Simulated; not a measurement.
# Pr2Fe2O2As2, PBE: a self-consistent calculation at fixed positions

Program: an electronic-structure code (development build), plane waves with its own PAW datasets. The cell matches entry 1521789 of the Crystallography Open Database, at 1.034 times its volume per atom.

## Input

Lengths are in Å, energies in eV and positions fractional. Keys for the starting density, mixing and convergence are left out.

```yaml
crystal:
  lattice:
    - [4.0294858, 0.0, 0.0]
    - [0.0, 4.0294858, 0.0]
    - [0.0, 0.0, 8.69094867]
  atoms:
    - { symbol: Pr, position: [0.25, 0.25, 0.1399], spin: 2.0 }
    - { symbol: Pr, position: [0.75, 0.75, 0.8601], spin: 2.0 }
    - { symbol: Fe, position: [0.75, 0.25, 0.5], spin: 4.0 }
    - { symbol: Fe, position: [0.25, 0.75, 0.5], spin: 4.0 }
    - { symbol: O, position: [0.75, 0.25, 0.0], spin: 0.0 }
    - { symbol: O, position: [0.25, 0.75, 0.0], spin: 0.0 }
    - { symbol: As, position: [0.25, 0.25, 0.6565], spin: 0.0 }
    - { symbol: As, position: [0.75, 0.75, 0.3435], spin: 0.0 }
kpoints:
  mp_grid: { grid: [5, 5, 2], shift: [0.0, 0.0, 0.5] }
magnetization:
  spin_polarized: true
scf:
  occupations: { method: methfessel_paxton, width: 0.1169 }
hamiltonian:
  pseudopotentials: { kind: paw }
  xc: pbe
basis:
  ecutwfc: 420
```

## Result

- Free energy: -33686.1615 eV per cell, -4210.7702 eV per atom (its zero depends on the PAW datasets)
- Energy extrapolated to zero smearing: -33686.1638 eV per cell
- Valence electrons: 100
- k-points at the start of the run: 25 (the crystal's symmetry wasn't imposed)
- Spin: collinear
- Total spin moment of the cell: about 4.1 μB

Electrons near each atom are the smooth valence density's integral over a sphere (radii in Å: Pr 1.40, Fe 1.40, O 0.95, As 1.40). The spheres may overlap, only waves up to 11 Å⁻¹ are summed, and the values aren't ionic charges. The spin moments are the program's own, from other spheres that don't overlap.

| Atom | Electrons | Spin moment, μB |
|---|---|---|
| Pr 1 | 10.48 | 1.87 |
| Pr 2 | 10.48 | 1.87 |
| Fe 3 | 15.67 | -2.06 |
| Fe 4 | 15.67 | 2.08 |
| O 5 | 5.69 | -0.05 |
| O 6 | 5.69 | -0.06 |
| As 7 | 14.29 | -0.01 |
| As 8 | 14.29 | -0.01 |

Long-wave Fourier components of the smooth valence density, as its integral over the cell times exp(-iG·r), in electrons:

| h k l | d, Å | Re | Im |
|---|---|---|---|
| 0 0 1 | 8.691 | -19.9 | 0.00 |
| 0 0 2 | 4.346 | 25.0 | 0.00 |
| 0 1 1 | 3.656 | 7.82 | 0.01 |
| 0 1 -1 | 3.656 | -7.82 | 0.01 |
| 1 0 1 | 3.656 | 7.82 | -0.01 |
| 1 0 -1 | 3.656 | -7.82 | -0.01 |
| 0 1 2 | 2.955 | -29.2 | -0.01 |
| 0 1 -2 | 2.955 | 29.2 | -0.01 |
| 1 0 2 | 2.955 | -29.2 | 0.01 |
| 1 0 -2 | 2.955 | 29.2 | 0.01 |
| 0 0 3 | 2.897 | -3.57 | 0.00 |
| 1 1 0 | 2.849 | 1.01 | 0.00 |
| 1 -1 0 | 2.849 | -1.03 | 0.00 |
| 1 1 1 | 2.708 | -8.78 | 0.00 |

This state isn't known to be the ground state. An open f shell has many self-consistent states, and a run often ends in a higher one.
